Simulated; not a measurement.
# Ge2Lu2Au2, PBE: a self-consistent calculation at fixed positions

Program: an electronic-structure code (development build), plane waves with its own PAW datasets. The cell is strained, with displaced atoms. It was generated, and needn't be a real material.

## Input

Lengths are in Å, energies in eV and positions fractional. Keys for the starting density, mixing and convergence are left out.

```yaml
crystal:
  lattice:
    - [4.513543, 0.058271, -0.011073]
    - [-2.206307, 3.791621, 0.05323]
    - [-0.017995, 0.089495, 6.898771]
  atoms:
    - { symbol: Ge, position: [0.321462, 0.703966, 0.317477] }
    - { symbol: Ge, position: [0.665928, 0.340441, 0.782813] }
    - { symbol: Lu, position: [0.906389, 0.850417, 0.98238] }
    - { symbol: Lu, position: [0.998758, 0.956412, 0.530899] }
    - { symbol: Au, position: [0.279754, 0.575183, 0.713488] }
    - { symbol: Au, position: [0.685807, 0.331173, 0.213952] }
kpoints:
  mp_grid: { grid: [5, 5, 3], shift: [0.5, 0.0, 0.5] }
magnetization:
  spin_polarized: false
scf:
  occupations: { method: fermi_dirac }
  lower_state_search: "off"
hamiltonian:
  pseudopotentials: { kind: paw }
  xc: pbe
basis:
  ecutwfc: 420
```

## Result

- Free energy: -64355.3089 eV per cell, -10725.8848 eV per atom (its zero depends on the PAW datasets)
- Energy extrapolated to zero smearing: -64355.2814 eV per cell
- Valence electrons: 116
- k-points at the start of the run: 38
- Spin: not polarised

Electrons near each atom are the smooth valence density's integral over a sphere (radii in Å: Ge 1.40, Lu 1.40, Au 1.40). The spheres may overlap, only waves up to 11 Å⁻¹ are summed, and the values aren't ionic charges.

| Atom | Electrons |
|---|---|
| Ge 1 | 13.10 |
| Ge 2 | 13.36 |
| Lu 3 | 23.12 |
| Lu 4 | 23.04 |
| Au 5 | 18.16 |
| Au 6 | 18.05 |

Long-wave Fourier components of the smooth valence density, as the integral over the cell of the density times exp(-iG·r), in electrons:

| h k l | d, Å | Re | Im |
|---|---|---|---|
| 0 0 1 | 6.897 | -2.41 | 7.77 |
| 1 0 0 | 3.930 | 17.4 | 9.80 |
| 1 -1 0 | 3.841 | 11.4 | -11.9 |
| 0 1 0 | 3.819 | 1.75 | 16.3 |
| 0 0 2 | 3.449 | -4.73 | -2.43 |
| 1 0 1 | 3.427 | 2.92 | 28.3 |
| 1 0 -1 | 3.403 | -8.19 | 14.5 |
| 1 -1 -1 | 3.381 | 6.00 | -23.2 |
| 0 1 1 | 3.378 | -7.11 | -3.07 |
| 1 -1 1 | 3.331 | -3.89 | 0.40 |
| 0 1 -1 | 3.305 | -3.73 | 3.21 |
| 1 0 2 | 2.603 | 39.8 | 2.18 |
| 0 1 2 | 2.593 | 34.9 | 19.8 |
| 1 -1 -2 | 2.589 | 45.0 | -2.20 |

This state isn't known to be the ground state.
